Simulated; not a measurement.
# Th8Mg16, a composed functional: a self-consistent calculation at fixed positions

Program: an electronic-structure code (development build), plane waves with its own PAW datasets. The cell is strained, with displaced atoms. It was generated, and needn't be a real material.

## Input

Lengths are in Å, energies in eV and positions fractional. Keys for the starting density, mixing and convergence are left out.

```yaml
crystal:
  lattice:
    - [-4.480798, 8.600599, 4.112706]
    - [4.54396, -4.60077, 8.889514]
    - [4.413544, 4.307409, -0.081473]
  atoms:
    - { symbol: Th, position: [0.973086, 0.995589, 0.018851] }
    - { symbol: Th, position: [0.003843, 0.532277, 0.452618] }
    - { symbol: Th, position: [0.49868, 0.746076, 0.802513] }
    - { symbol: Th, position: [0.469418, 0.259313, 0.275651] }
    - { symbol: Th, position: [0.105379, 0.189911, 0.449361] }
    - { symbol: Th, position: [0.117499, 0.683192, 0.974162] }
    - { symbol: Th, position: [0.644623, 0.959928, 0.219166] }
    - { symbol: Th, position: [0.628038, 0.412615, 0.737758] }
    - { symbol: Mg, position: [0.301332, 0.482013, 0.112815] }
    - { symbol: Mg, position: [0.293923, 0.940437, 0.662256] }
    - { symbol: Mg, position: [0.821697, 0.237619, 0.862056] }
    - { symbol: Mg, position: [0.796858, 0.728857, 0.360745] }
    - { symbol: Mg, position: [0.043482, 0.318091, 0.970428] }
    - { symbol: Mg, position: [0.074653, 0.846818, 0.48094] }
    - { symbol: Mg, position: [0.607391, 0.59314, 0.199321] }
    - { symbol: Mg, position: [0.576147, 0.090572, 0.761153] }
    - { symbol: Mg, position: [0.307984, 0.441536, 0.547348] }
    - { symbol: Mg, position: [0.31735, 0.943787, 0.055547] }
    - { symbol: Mg, position: [0.815805, 0.23218, 0.357725] }
    - { symbol: Mg, position: [0.833535, 0.707958, 0.802844] }
    - { symbol: Mg, position: [0.310268, 0.711096, 0.342356] }
    - { symbol: Mg, position: [0.313551, 0.216843, 0.823806] }
    - { symbol: Mg, position: [0.844018, 0.973956, 0.593784] }
    - { symbol: Mg, position: [0.796559, 0.453354, 0.085815] }
kpoints:
  mp_grid: { grid: [2, 2, 3], shift: [0.0, 0.5, 0.0] }
magnetization:
  spin_polarized: false
scf:
  occupations: { method: fermi_dirac }
  lower_state_search: "off"
hamiltonian:
  pseudopotentials: { kind: paw }
  xc: { exchange: b88, correlation: pbe }
basis:
  ecutwfc: 420
```

## Result

- Free energy: -137087.6343 eV per cell, -5711.9848 eV per atom (its zero depends on the PAW datasets)
- Energy extrapolated to zero smearing: -137087.1985 eV per cell
- Valence electrons: 256
- k-points at the start of the run: 6
- Spin: not polarised

Electrons near each atom are the smooth valence density's integral over a sphere (radii in Å: Th 1.40, Mg 1.40). The spheres may overlap, only waves up to 11 Å⁻¹ are summed, and the values aren't ionic charges.

| Atom | Electrons |
|---|---|
| Th 1 | 8.50 |
| Th 2 | 8.51 |
| Th 3 | 8.42 |
| Th 4 | 8.48 |
| Th 5 | 8.48 |
| Th 6 | 8.52 |
| Th 7 | 8.46 |
| Th 8 | 8.47 |
| Mg 9 | 8.94 |
| Mg 10 | 8.96 |
| Mg 11 | 9.03 |
| Mg 12 | 8.96 |
| Mg 13 | 8.96 |
| Mg 14 | 8.96 |
| Mg 15 | 8.94 |
| Mg 16 | 8.90 |
| Mg 17 | 8.95 |
| Mg 18 | 8.98 |
| Mg 19 | 8.96 |
| Mg 20 | 8.96 |
| Mg 21 | 8.93 |
| Mg 22 | 8.89 |
| Mg 23 | 8.99 |
| Mg 24 | 9.02 |

Long-wave Fourier components of the smooth valence density, as its integral over the cell times exp(-iG·r), in electrons:

| h k l | d, Å | Re | Im |
|---|---|---|---|
| 0 1 0 | 10.754 | -0.85 | -0.68 |
| 1 0 0 | 9.949 | 7.67 | 3.54 |
| 1 -1 0 | 8.198 | -1.58 | -1.96 |
| 1 1 0 | 6.649 | 6.90 | 1.06 |
| 0 0 1 | 5.947 | 5.16 | -0.49 |
| 1 0 1 | 5.830 | -5.99 | 0.98 |
| 0 2 0 | 5.377 | -8.08 | 5.62 |
| 0 1 1 | 5.314 | 2.36 | 9.64 |
| 1 -1 1 | 5.292 | -0.51 | -1.84 |
| 1 -2 0 | 5.202 | -20.4 | -5.73 |
| 0 1 -1 | 5.102 | -15.9 | -24.8 |
| 2 0 0 | 4.975 | -22.2 | 20.1 |
| 1 1 1 | 4.973 | -2.48 | -26.0 |
| 2 -1 0 | 4.920 | 2.61 | 6.59 |

This state isn't known to be the ground state.
